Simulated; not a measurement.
# Ge2Ag2Ba, r2SCAN: a self-consistent calculation at fixed positions

Program: an electronic-structure code (development build), plane waves with its own PAW datasets. The cell is strained, with displaced atoms. It was generated, and needn't be a real material.

## Input

Lengths are in Å, energies in eV and positions fractional. Keys for the starting density, mixing and convergence are left out.

```yaml
crystal:
  lattice:
    - [0.018352, 4.517076, 0.019456]
    - [4.535672, 0.018352, 0.033499]
    - [2.237918, 2.245009, -5.324613]
  atoms:
    - { symbol: Ge, position: [0.383305, 0.390417, 0.23259] }
    - { symbol: Ge, position: [0.623567, 0.613952, 0.756473] }
    - { symbol: Ag, position: [0.743653, 0.254098, 0.488954] }
    - { symbol: Ag, position: [0.256923, 0.744834, 0.500054] }
    - { symbol: Ba, position: [0.003766, 0.000799, 0.004969] }
kpoints:
  mp_grid: { grid: [4, 4, 4], shift: [0.5, 0.5, 0.5] }
magnetization:
  spin_polarized: false
scf:
  occupations: { method: gaussian, width: 0.0314 }
  lower_state_search: "off"
hamiltonian:
  pseudopotentials: { kind: paw }
  xc: r2scan
basis:
  ecutwfc: 500
```

## Result

- Free energy: -29779.8359 eV per cell, -5955.9672 eV per atom (its zero depends on the PAW datasets)
- Energy extrapolated to zero smearing: -29779.8349 eV per cell
- Valence electrons: 76
- k-points at the start of the run: 32
- Spin: not polarised

Electrons near each atom are the smooth valence density's integral over a sphere (radii in Å: Ge 1.40, Ag 1.40, Ba 1.40). The spheres may overlap, only waves up to 11 Å⁻¹ are summed, and the values aren't ionic charges.

| Atom | Electrons |
|---|---|
| Ge 1 | 13.03 |
| Ge 2 | 13.02 |
| Ag 3 | 18.17 |
| Ag 4 | 18.17 |
| Ba 5 | 7.38 |

Long-wave Fourier components of the smooth valence density, as the integral over the cell of the density times exp(-iG·r), in electrons:

| h k l | d, Å | Re | Im |
|---|---|---|---|
| 0 0 1 | 5.351 | -24.3 | -1.29 |
| 0 1 0 | 4.198 | -12.8 | 0.21 |
| 1 0 0 | 4.174 | -12.3 | 0.23 |
| 0 1 1 | 4.154 | -10.6 | -0.53 |
| 1 0 1 | 4.149 | -8.96 | -0.43 |
| 1 1 1 | 3.213 | -2.60 | -1.20 |
| 1 -1 0 | 3.188 | -2.57 | -0.09 |
| 0 1 -1 | 2.824 | 15.5 | -0.50 |
| 1 0 -1 | 2.811 | 14.8 | -0.64 |
| 1 0 2 | 2.788 | 11.7 | 0.11 |
| 0 1 2 | 2.784 | 16.0 | 0.55 |
| 1 1 0 | 2.775 | 28.8 | -0.12 |
| 1 -1 1 | 2.744 | 28.6 | 0.61 |
| 1 1 2 | 2.735 | 26.8 | 1.43 |

This state isn't known to be the ground state.
